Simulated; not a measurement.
# Co4B2, revPBE with spin-orbit coupling: a self-consistent calculation at fixed positions

Program: an electronic-structure code (development build), plane waves with its own PAW datasets. The cell is strained, with displaced atoms. It was generated, and needn't be a real material.

## Input

Lengths are in Å, energies in eV and positions fractional. Keys for the starting density, mixing and convergence are left out.

```yaml
crystal:
  lattice:
    - [-2.57468, 2.561227, 2.163092]
    - [2.56053, -2.576874, 2.164871]
    - [2.578815, 2.581009, -2.181689]
  atoms:
    - { symbol: Co, position: [0.425816, 0.394314, 0.348277], spin: 3, spin_axis: [0.60663, 0.60714, -0.51321] }
    - { symbol: Co, position: [0.599351, 0.9469, 0.984543], spin: -3, spin_axis: [0.60663, 0.60714, -0.51321] }
    - { symbol: Co, position: [0.091231, 0.09898, 0.649652], spin: 3, spin_axis: [0.60663, 0.60714, -0.51321] }
    - { symbol: Co, position: [0.955956, 0.599143, 0.068543], spin: -3, spin_axis: [0.60663, 0.60714, -0.51321] }
    - { symbol: B, position: [0.023964, 0.543434, 0.54584] }
    - { symbol: B, position: [0.523085, 0.016388, 0.545731] }
kpoints:
  mp_grid: { grid: [6, 6, 5], shift: [0.0, 0.0, 0.5] }
magnetization:
  noncollinear: true
  spin_orbit: true
scf:
  occupations: { method: fermi_dirac }
hamiltonian:
  pseudopotentials: { kind: paw_fr }
  xc: revpbe
basis:
  ecutwfc: 420
```

## Result

- Free energy: -20833.6746 eV per cell, -3472.2791 eV per atom (its zero depends on the PAW datasets)
- Energy extrapolated to zero smearing: -20833.5744 eV per cell
- Valence electrons: 74
- k-points at the start of the run: 180
- Spin: spinor wavefunctions
- Total spin moment of the cell: about (-4.5, 0.0, 0.1) μB

Electrons near each atom are the smooth valence density's integral over a sphere (radii in Å: Co 1.39, B 1.15). The spheres may overlap, only waves up to 11 Å⁻¹ are summed, and the values aren't ionic charges. The spin moments are the program's own, under a smooth weight round each atom that overlaps its neighbours', so an atom can show some of a neighbour's spin and they needn't add up to the total.

| Atom | Electrons | Spin moment (x, y, z), μB |
|---|---|---|
| Co 1 | 17.06 | -1.27, 0.01, 0.04 |
| Co 2 | 17.20 | -1.09, 0.01, 0.03 |
| Co 3 | 17.18 | -1.13, 0.01, 0.04 |
| Co 4 | 17.18 | -1.12, 0.01, 0.03 |
| B 5 | 3.04 | -0.04, 0.00, 0.00 |
| B 6 | 3.10 | -0.05, 0.00, 0.00 |

Long-wave Fourier components of the smooth valence density, as the integral over the cell of the density times exp(-iG·r), in electrons:

| h k l | d, Å | Re | Im |
|---|---|---|---|
| 0 0 1 | 3.638 | 6.74 | -3.49 |
| 1 -1 0 | 3.632 | 7.24 | -1.71 |
| 0 1 -1 | 3.323 | 0.01 | -2.59 |
| 1 0 -1 | 3.321 | -0.54 | 6.44 |
| 0 1 0 | 3.300 | 2.16 | -3.52 |
| 1 0 0 | 3.299 | 1.28 | -1.78 |
| 1 -1 1 | 2.571 | -31.6 | 4.11 |
| 1 -1 -1 | 2.570 | -17.5 | 0.42 |
| 1 1 -1 | 2.164 | -38.1 | 3.71 |
| 0 1 -2 | 2.039 | -0.01 | 17.4 |
| 1 0 -2 | 2.039 | -1.27 | 34.8 |
| 1 -2 1 | 2.033 | 1.19 | 20.7 |
| 2 -1 -1 | 2.031 | -2.07 | -29.2 |
| 1 -2 0 | 2.027 | -0.97 | 32.4 |

This state isn't known to be the ground state.
